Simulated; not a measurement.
# RbBH4, PBE: a self-consistent calculation at fixed positions

Program: an electronic-structure code (development build), plane waves with its own PAW datasets. The cell is strained, with displaced atoms. It was generated, and needn't be a real material.

## Input

Lengths are in Å, energies in eV and positions fractional. Keys for the starting density, mixing and convergence are left out.

```yaml
crystal:
  lattice:
    - [2.7607, 2.645886, -0.001339]
    - [2.717785, -2.601019, -0.010227]
    - [0.008425, -0.006768, -3.991987]
  atoms:
    - { symbol: Rb, position: [0.043348, 0.019613, 0.006343] }
    - { symbol: B, position: [0.480236, 0.511291, 0.483331] }
    - { symbol: H, position: [0.528731, 0.277308, 0.682202] }
    - { symbol: H, position: [0.475852, 0.745612, 0.648895] }
    - { symbol: H, position: [0.259232, 0.51037, 0.319166] }
    - { symbol: H, position: [0.72923, 0.47032, 0.315029] }
kpoints:
  mp_grid: { grid: [5, 5, 5], shift: [0.5, 0.0, 0.0] }
magnetization:
  spin_polarized: false
scf:
  occupations: { method: fermi_dirac }
  lower_state_search: "off"
hamiltonian:
  pseudopotentials: { kind: paw }
  xc: pbe
basis:
  ecutwfc: 420
```

## Result

- Free energy: -3487.5233 eV per cell, -581.2539 eV per atom (its zero depends on the PAW datasets)
- Energy extrapolated to zero smearing: -3487.5233 eV per cell
- Valence electrons: 16
- k-points at the start of the run: 63
- Spin: not polarised

Electrons near each atom are the smooth valence density's integral over a sphere (radii in Å: Rb 1.40, B 1.15, H 0.66). The spheres may overlap, only waves up to 11 Å⁻¹ are summed, and the values aren't ionic charges.

| Atom | Electrons |
|---|---|
| Rb 1 | 7.53 |
| B 2 | 4.03 |
| H 3 | 0.82 |
| H 4 | 0.88 |
| H 5 | 0.92 |
| H 6 | 0.83 |

Long-wave Fourier components of the smooth valence density, as its integral over the cell times exp(-iG·r), in electrons:

| h k l | d, Å | Re | Im |
|---|---|---|---|
| 0 0 1 | 3.992 | 1.94 | -0.54 |
| 1 0 0 | 3.820 | 1.39 | -1.68 |
| 0 1 0 | 3.758 | 1.50 | -0.60 |
| 1 0 1 | 2.761 | 5.55 | -1.86 |
| 1 0 -1 | 2.759 | 5.68 | 0.26 |
| 0 1 1 | 2.744 | 5.54 | 0.48 |
| 1 1 0 | 2.739 | 5.35 | -1.34 |
| 0 1 -1 | 2.729 | 5.52 | -1.76 |
| 1 -1 0 | 2.623 | 4.50 | -0.27 |
| 1 1 1 | 2.263 | 1.32 | -1.10 |
| 1 1 -1 | 2.254 | 1.36 | -0.80 |
| 1 -1 -1 | 2.196 | 1.66 | -0.44 |
| 1 -1 1 | 2.189 | 1.78 | -0.84 |
| 0 0 2 | 1.996 | 1.32 | -0.12 |

This state isn't known to be the ground state.
